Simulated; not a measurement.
# FeHo6Bi2, PBE: a self-consistent calculation at fixed positions

Program: an electronic-structure code (development build), plane waves with its own PAW datasets. The cell matches entry 1531866 of the Crystallography Open Database, at 1.010 times its volume per atom.

## Input

Lengths are in Å, energies in eV and positions fractional. Keys for the starting density, mixing and convergence are left out.

```yaml
crystal:
  lattice:
    - [8.23974854, 0.0, 0.0]
    - [-4.11987427, 7.13583492, 0.0]
    - [0.0, 0.0, 4.17354851]
  atoms:
    - { symbol: Fe, position: [0.0, 0.0, 0.5], spin: 4.0 }
    - { symbol: Ho, position: [0.235, 0.0, 0.0], spin: -4.0 }
    - { symbol: Ho, position: [0.765, 0.765, 0.0], spin: 4.0 }
    - { symbol: Ho, position: [0.0, 0.235, 0.0], spin: -4.0 }
    - { symbol: Ho, position: [0.601, 0.0, 0.5], spin: 4.0 }
    - { symbol: Ho, position: [0.399, 0.399, 0.5], spin: -4.0 }
    - { symbol: Ho, position: [0.0, 0.601, 0.5], spin: 4.0 }
    - { symbol: Bi, position: [0.3333, 0.6667, 0.0] }
    - { symbol: Bi, position: [0.6667, 0.3333, 0.0] }
kpoints:
  mp_grid: { grid: [3, 3, 4], shift: [0.0, 0.0, 0.5] }
magnetization:
  spin_polarized: true
scf:
  occupations: { method: fermi_dirac, width: 0.1104 }
hamiltonian:
  pseudopotentials: { kind: paw }
  xc: pbe
basis:
  ecutwfc: 420
```

## Result

- Free energy: -97193.3000 eV per cell, -10799.2556 eV per atom (its zero depends on the PAW datasets)
- Energy extrapolated to zero smearing: -97192.8315 eV per cell
- Valence electrons: 172
- k-points at the start of the run: 18 (the crystal's symmetry wasn't imposed)
- Spin: collinear
- Total spin moment of the cell: about 0.1 μB

Electrons near each atom are the smooth valence density's integral over a sphere (radii in Å: Fe 1.40, Ho 1.40, Bi 1.40). The spheres may overlap, only waves up to 11 Å⁻¹ are summed, and the values aren't ionic charges. The spin moments are the program's own, from other spheres that don't overlap.

| Atom | Electrons | Spin moment, μB |
|---|---|---|
| Fe 1 | 15.57 | 1.47 |
| Ho 2 | 18.94 | -3.70 |
| Ho 3 | 18.94 | 3.54 |
| Ho 4 | 18.94 | -3.70 |
| Ho 5 | 18.87 | 3.43 |
| Ho 6 | 18.87 | -3.58 |
| Ho 7 | 18.87 | 3.43 |
| Bi 8 | 13.09 | -0.01 |
| Bi 9 | 13.09 | -0.01 |

Long-wave Fourier components of the smooth valence density, as its integral over the cell times exp(-iG·r), in electrons:

| h k l | d, Å | Re | Im |
|---|---|---|---|
| 0 1 0 | 7.136 | 12.9 | 0.00 |
| 1 0 0 | 7.136 | 12.9 | 0.00 |
| 1 -1 0 | 7.136 | 12.9 | 0.00 |
| 0 0 1 | 4.173 | 7.68 | 0.00 |
| 1 1 0 | 4.120 | 0.34 | 5.48 |
| 1 -2 0 | 4.120 | 0.33 | 5.48 |
| 2 -1 0 | 4.120 | 0.33 | -5.48 |
| 0 1 1 | 3.603 | 5.06 | 0.00 |
| 0 1 -1 | 3.603 | 5.06 | 0.00 |
| 1 0 1 | 3.603 | 5.07 | 0.00 |
| 1 0 -1 | 3.603 | 5.07 | 0.00 |
| 1 -1 1 | 3.603 | 5.04 | 0.00 |
| 1 -1 -1 | 3.603 | 5.04 | 0.00 |
| 0 2 0 | 3.568 | 12.6 | 0.01 |

A later search on this cell and these settings reached a state 8.3 meV per atom lower, so the state above isn't the ground state. An open f shell has many self-consistent states, and a run often ends in a higher one.
